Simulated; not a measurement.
# PrSn3, PBE: a self-consistent calculation at fixed positions

Program: an electronic-structure code (development build), plane waves with its own PAW datasets. The cell is a known structure type with other elements put in, then strained and with its atoms displaced. It was generated, and needn't be a real material.

## Input

Lengths are in Å, energies in eV and positions fractional. Keys for the starting density, mixing and convergence are left out.

```yaml
crystal:
  lattice:
    - [4.85069, 0.003307, -0.077256]
    - [0.003307, 4.536491, 0.086485]
    - [-0.077256, 0.086485, 4.411832]
  atoms:
    - { symbol: Pr, position: [0.984061, 0.026613, 0.005965] }
    - { symbol: Sn, position: [0.029257, 0.509329, 0.52548] }
    - { symbol: Sn, position: [0.491259, 0.980334, 0.497103] }
    - { symbol: Sn, position: [0.501955, 0.532496, 0.024962] }
kpoints:
  mp_grid: { grid: [4, 4, 4], shift: [0.0, 0.5, 0.5] }
magnetization:
  spin_polarized: false
scf:
  occupations: { method: fermi_dirac }
  lower_state_search: "off"
hamiltonian:
  pseudopotentials: { kind: paw }
  xc: pbe
basis:
  ecutwfc: 420
```

## Result

- Free energy: -25008.6096 eV per cell, -6252.1524 eV per atom (its zero depends on the PAW datasets)
- Energy extrapolated to zero smearing: -25008.4301 eV per cell
- Valence electrons: 55
- k-points at the start of the run: 32
- Spin: not polarised

Electrons near each atom are the smooth valence density's integral over a sphere (radii in Å: Pr 1.40, Sn 1.40). The spheres may overlap, only waves up to 11 Å⁻¹ are summed, and the values aren't ionic charges.

| Atom | Electrons |
|---|---|
| Pr 1 | 10.55 |
| Sn 2 | 12.34 |
| Sn 3 | 12.32 |
| Sn 4 | 12.31 |

Long-wave Fourier components of the smooth valence density, as its integral over the cell times exp(-iG·r), in electrons:

| h k l | d, Å | Re | Im |
|---|---|---|---|
| 1 0 0 | 4.849 | -2.12 | -1.55 |
| 0 1 0 | 4.534 | -2.00 | 2.65 |
| 0 0 1 | 4.408 | -2.09 | -0.47 |
| 1 0 -1 | 3.317 | -2.46 | 0.13 |
| 1 1 0 | 3.316 | -2.33 | -1.77 |
| 1 -1 0 | 3.308 | -2.80 | 5.06 |
| 0 1 1 | 3.223 | -2.24 | -1.29 |
| 1 0 1 | 3.208 | -1.98 | 5.37 |
| 0 1 -1 | 3.101 | -2.69 | -0.38 |
| 1 -1 -1 | 2.713 | 26.3 | 3.58 |
| 1 1 1 | 2.656 | 25.1 | -4.56 |
| 1 1 -1 | 2.643 | 26.1 | 0.00 |
| 1 -1 1 | 2.583 | 25.1 | -1.10 |
| 2 0 0 | 2.424 | 23.1 | -1.07 |

This state isn't known to be the ground state.
